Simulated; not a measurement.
# Sc4Ga12, PBE: a self-consistent calculation at fixed positions

Program: an electronic-structure code (development build), plane waves with its own PAW datasets. The cell is a slab in vacuum. It was generated, and needn't be a real material.

## Input

Lengths are in Å, energies in eV and positions fractional. Keys for the starting density, mixing and convergence are left out.

```yaml
crystal:
  lattice:
    - [4.001705, 0.0, 0.0]
    - [0.020077, 5.672278, 0.0]
    - [0.0, 0.0, 22.03315]
  atoms:
    - { symbol: Sc, position: [0.999795, 0.619134, 0.090485] }
    - { symbol: Sc, position: [0.011981, 0.16291, 0.220677] }
    - { symbol: Sc, position: [0.999418, 0.654176, 0.366145] }
    - { symbol: Sc, position: [0.010171, 0.143464, 0.496757] }
    - { symbol: Ga, position: [0.053561, 0.128353, 0.084765] }
    - { symbol: Ga, position: [0.981492, 0.644699, 0.224301] }
    - { symbol: Ga, position: [0.95355, 0.105765, 0.336057] }
    - { symbol: Ga, position: [0.96114, 0.579585, 0.471175] }
    - { symbol: Ga, position: [0.471697, 0.862225, 0.030344] }
    - { symbol: Ga, position: [0.434436, 0.365058, 0.179307] }
    - { symbol: Ga, position: [0.506458, 0.845181, 0.293117] }
    - { symbol: Ga, position: [0.413745, 0.405994, 0.409384] }
    - { symbol: Ga, position: [0.474563, 0.386465, 0.037079] }
    - { symbol: Ga, position: [0.559762, 0.905566, 0.158798] }
    - { symbol: Ga, position: [0.46739, 0.409979, 0.301002] }
    - { symbol: Ga, position: [0.49052, 0.846646, 0.409464] }
kpoints:
  mp_grid: { grid: [5, 3, 1], shift: [0.5, 0.0, 0.0] }
magnetization:
  spin_polarized: false
scf:
  occupations: { method: fermi_dirac }
  lower_state_search: "off"
hamiltonian:
  pseudopotentials: { kind: paw }
  xc: pbe
basis:
  ecutwfc: 420
```

## Result

- Free energy: -53937.6832 eV per cell, -3371.1052 eV per atom (its zero depends on the PAW datasets)
- Energy extrapolated to zero smearing: -53937.5455 eV per cell
- Valence electrons: 200
- k-points at the start of the run: 8
- Spin: not polarised

Electrons near each atom are the smooth valence density's integral over a sphere (radii in Å: Sc 1.40, Ga 1.40). The spheres may overlap, only waves up to 11 Å⁻¹ are summed, and the values aren't ionic charges.

| Atom | Electrons |
|---|---|
| Sc 1 | 9.70 |
| Sc 2 | 10.01 |
| Sc 3 | 10.25 |
| Sc 4 | 9.37 |
| Ga 5 | 12.10 |
| Ga 6 | 12.14 |
| Ga 7 | 12.17 |
| Ga 8 | 12.22 |
| Ga 9 | 11.96 |
| Ga 10 | 12.36 |
| Ga 11 | 12.28 |
| Ga 12 | 12.40 |
| Ga 13 | 12.01 |
| Ga 14 | 12.10 |
| Ga 15 | 12.29 |
| Ga 16 | 12.29 |

Long-wave Fourier components of the smooth valence density, as its integral over the cell times exp(-iG·r), in electrons:

| h k l | d, Å | Re | Im |
|---|---|---|---|
| 0 0 1 | 22.033 | -4.57 | -124 |
| 0 0 2 | 11.017 | 3.42 | 3.52 |
| 0 0 3 | 7.344 | 5.15 | -38.0 |
| 0 1 0 | 5.672 | -7.42 | 3.57 |
| 0 0 4 | 5.508 | 5.18 | -7.53 |
| 0 1 1 | 5.493 | 12.0 | -0.27 |
| 0 1 -1 | 5.493 | 5.70 | -7.48 |
| 0 1 2 | 5.043 | -12.3 | -7.14 |
| 0 1 -2 | 5.043 | 5.78 | 7.56 |
| 0 1 3 | 4.489 | 8.38 | 9.02 |
| 0 1 -3 | 4.489 | -1.37 | 2.42 |
| 0 0 5 | 4.407 | 2.83 | -22.3 |
| 1 0 0 | 4.002 | -8.11 | -9.27 |
| 0 1 4 | 3.952 | -12.4 | -14.4 |

This state isn't known to be the ground state.
